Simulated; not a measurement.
# C4O4, a composed functional: a self-consistent calculation at fixed positions

Program: an electronic-structure code (development build), plane waves with its own PAW datasets. The cell matches entry 1010305 of the Crystallography Open Database, at 1.000 times its volume per atom.

## Input

Lengths are in Å, energies in eV and positions fractional. Keys for the starting density, mixing and convergence are left out.

```yaml
crystal:
  lattice:
    - [5.63, 0.0, 0.0]
    - [0.0, 5.63, 0.0]
    - [0.0, 0.0, 5.63]
  atoms:
    - { symbol: C, position: [0.958, 0.958, 0.958] }
    - { symbol: C, position: [0.542, 0.042, 0.458] }
    - { symbol: C, position: [0.458, 0.542, 0.042] }
    - { symbol: C, position: [0.042, 0.458, 0.542] }
    - { symbol: O, position: [0.067, 0.067, 0.067] }
    - { symbol: O, position: [0.433, 0.933, 0.567] }
    - { symbol: O, position: [0.567, 0.433, 0.933] }
    - { symbol: O, position: [0.933, 0.567, 0.433] }
kpoints:
  mp_grid: { grid: [2, 2, 2], shift: [0, 0, 0] }
magnetization:
  spin_polarized: false
scf:
  occupations: { method: fermi_dirac }
hamiltonian:
  pseudopotentials: { kind: paw }
  xc: { preset: r2scan0, exx: 0.228 }
basis:
  ecutwfc: 500
```

## Result

The hybrid ran on the mesh above. Its free energy and density were then corrected to a 3×3×3 mesh, by adding the change that an r2SCAN run showed between the two meshes.

- Free energy: -3270.6364 eV per cell, -408.8296 eV per atom (its zero depends on the PAW datasets)
- Valence electrons: 40
- k-points at the start of the run: 4
- Spin: not polarised

Electrons near each atom are the smooth valence density's integral over a sphere (radii in Å: C 1.06, O 0.95). The spheres may overlap, only waves up to 11 Å⁻¹ are summed, and the values aren't ionic charges.

| Atom | Electrons |
|---|---|
| C 1 | 5.13 |
| C 2 | 5.13 |
| C 3 | 5.13 |
| C 4 | 5.13 |
| O 5 | 6.17 |
| O 6 | 6.17 |
| O 7 | 6.17 |
| O 8 | 6.17 |

Long-wave Fourier components of the smooth valence density, as its integral over the cell times exp(-iG·r), in electrons:

| h k l | d, Å | Re | Im |
|---|---|---|---|
| 0 1 1 | 3.981 | 0.00 | -4.49 |
| 0 1 -1 | 3.981 | 0.00 | -4.49 |
| 1 0 1 | 3.981 | 0.00 | -4.49 |
| 1 0 -1 | 3.981 | 0.00 | 4.49 |
| 1 1 0 | 3.981 | 0.00 | -4.49 |
| 1 -1 0 | 3.981 | 0.00 | -4.49 |
| 1 1 1 | 3.251 | 22.2 | 0.90 |
| 1 1 -1 | 3.251 | 22.2 | -0.90 |
| 1 -1 1 | 3.251 | 22.2 | -0.90 |
| 1 -1 -1 | 3.251 | 22.2 | 0.90 |
| 0 0 2 | 2.815 | 17.9 | 0.00 |
| 0 2 0 | 2.815 | 17.9 | 0.00 |
| 2 0 0 | 2.815 | 17.9 | 0.00 |
| 0 1 2 | 2.518 | 0.00 | -6.83 |

This state isn't known to be the ground state.
